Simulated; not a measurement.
# Si2CaPd2, r2SCAN: a self-consistent calculation at fixed positions

Program: an electronic-structure code (development build), plane waves with its own PAW datasets. The cell is a known structure type with other elements put in, at an estimated volume. It was generated, and needn't be a real material.

## Input

Lengths are in Å, energies in eV and positions fractional. Keys for the starting density, mixing and convergence are left out.

```yaml
crystal:
  lattice:
    - [0.0, 4.271163, 0.0]
    - [4.271163, 0.0, 0.0]
    - [2.135582, 2.135582, -4.893504]
  atoms:
    - { symbol: Si, position: [0.375, 0.375, 0.25] }
    - { symbol: Si, position: [0.625, 0.625, 0.75] }
    - { symbol: Ca, position: [0.0, 0.0, 0.0] }
    - { symbol: Pd, position: [0.75, 0.25, 0.5] }
    - { symbol: Pd, position: [0.25, 0.75, 0.5] }
kpoints:
  mp_grid: { grid: [5, 5, 4], shift: [0.5, 0.5, 0.5] }
magnetization:
  spin_polarized: false
scf:
  occupations: { method: fermi_dirac }
  lower_state_search: "off"
hamiltonian:
  pseudopotentials: { kind: paw }
  xc: r2scan
basis:
  ecutwfc: 500
```

## Result

- Free energy: -17075.4064 eV per cell, -3415.0813 eV per atom (its zero depends on the PAW datasets)
- Energy extrapolated to zero smearing: -17075.3662 eV per cell
- Valence electrons: 54
- k-points at the start of the run: 30
- Spin: not polarised

Electrons near each atom are the smooth valence density's integral over a sphere (radii in Å: Si 1.40, Ca 1.40, Pd 1.40). The spheres may overlap, only waves up to 11 Å⁻¹ are summed, and the values aren't ionic charges.

| Atom | Electrons |
|---|---|
| Si 1 | 3.57 |
| Si 2 | 3.57 |
| Ca 3 | 8.42 |
| Pd 4 | 17.52 |
| Pd 5 | 17.52 |

Long-wave Fourier components of the smooth valence density, as its integral over the cell times exp(-iG·r), in electrons:

| h k l | d, Å | Re | Im |
|---|---|---|---|
| 0 0 1 | 4.894 | -22.6 | 0.00 |
| 0 1 0 | 3.915 | 4.09 | 0.00 |
| 0 1 1 | 3.915 | 4.09 | 0.00 |
| 1 0 0 | 3.915 | 4.09 | 0.00 |
| 1 0 1 | 3.915 | 4.09 | 0.00 |
| 1 1 1 | 3.020 | -15.7 | 0.00 |
| 1 -1 0 | 3.020 | -15.7 | 0.00 |
| 0 1 2 | 2.593 | 5.71 | 0.00 |
| 0 1 -1 | 2.593 | 5.71 | 0.00 |
| 1 0 2 | 2.593 | 5.71 | 0.00 |
| 1 0 -1 | 2.593 | 5.71 | 0.00 |
| 1 1 0 | 2.570 | 25.1 | 0.00 |
| 1 1 2 | 2.570 | 25.1 | 0.00 |
| 1 -1 1 | 2.570 | 25.1 | 0.00 |

This state isn't known to be the ground state.
